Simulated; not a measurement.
# TmNi2Ga2, r2SCAN +U: a self-consistent calculation at fixed positions

Program: an electronic-structure code (development build), plane waves with its own PAW datasets. The cell is a known structure type with other elements put in, at an estimated volume. It was generated, and needn't be a real material.

## Input

Lengths are in Å, energies in eV and positions fractional. Keys for the starting density, mixing and convergence are left out.

```yaml
crystal:
  lattice:
    - [0.0, 4.057654, 0.0]
    - [4.057654, 0.0, 0.0]
    - [2.028827, 2.028827, -4.892355]
  atoms:
    - { symbol: Tm, position: [0.0, 0.0, 0.0] }
    - { symbol: Ni, position: [0.75, 0.25, 0.5] }
    - { symbol: Ni, position: [0.25, 0.75, 0.5] }
    - { symbol: Ga, position: [0.375, 0.375, 0.25] }
    - { symbol: Ga, position: [0.625, 0.625, 0.75] }
kpoints:
  mp_grid: { grid: [5, 5, 4], shift: [0.5, 0.5, 0.0] }
magnetization:
  spin_polarized: false
scf:
  occupations: { method: cold, width: 0.2397 }
hamiltonian:
  pseudopotentials: { kind: paw }
  xc: r2scan
  hubbard:
    projectors: all-electron-ortho-atomic
    sites:
      - { species: Ni, l: d, u_eff: 3.12 }
      - { species: Tm, l: f, u_eff: 6.3 }
basis:
  ecutwfc: 500
```

## Result

- Free energy: -32190.8426 eV per cell, -6438.1685 eV per atom (its zero depends on the PAW datasets)
- Energy extrapolated to zero smearing: -32190.8300 eV per cell
- Valence electrons: 85
- k-points at the start of the run: 51 (the crystal's symmetry wasn't imposed)
- Spin: not polarised

Electrons near each atom are the smooth valence density's integral over a sphere (radii in Å: Tm 1.40, Ni 1.38, Ga 1.40). The spheres may overlap, only waves up to 11 Å⁻¹ are summed, and the values aren't ionic charges.

| Atom | Electrons |
|---|---|
| Tm 1 | 20.72 |
| Ni 2 | 17.70 |
| Ni 3 | 17.70 |
| Ga 4 | 12.39 |
| Ga 5 | 12.39 |

Eigenvalues of the Hubbard occupation matrices (for one spin):

- Tm 1 4f: 0.21 1.00 1.00 1.00 1.00 1.00 1.00
- Ni 2 3d: 0.86 0.90 0.90 0.91 0.92
- Ni 3 3d: 0.86 0.90 0.90 0.91 0.92

Long-wave Fourier components of the smooth valence density, as its integral over the cell times exp(-iG·r), in electrons:

| h k l | d, Å | Re | Im |
|---|---|---|---|
| 0 0 1 | 4.892 | -12.9 | 0.00 |
| 0 1 0 | 3.748 | 3.18 | 0.00 |
| 0 1 1 | 3.748 | 3.18 | 0.00 |
| 1 0 0 | 3.748 | 3.18 | 0.00 |
| 1 0 1 | 3.748 | 3.18 | 0.00 |
| 1 1 1 | 2.869 | 6.18 | 0.00 |
| 1 -1 0 | 2.869 | 6.18 | 0.00 |
| 0 1 2 | 2.542 | 25.7 | 0.00 |
| 0 1 -1 | 2.542 | 25.7 | 0.00 |
| 1 0 2 | 2.542 | 25.7 | 0.00 |
| 1 0 -1 | 2.542 | 25.7 | 0.00 |
| 1 1 0 | 2.475 | 38.4 | 0.00 |
| 1 1 2 | 2.475 | 38.4 | 0.00 |
| 1 -1 1 | 2.475 | 38.4 | 0.00 |

A later search on this cell and these settings reached a state 1.4 meV per atom lower, so the state above isn't the ground state.
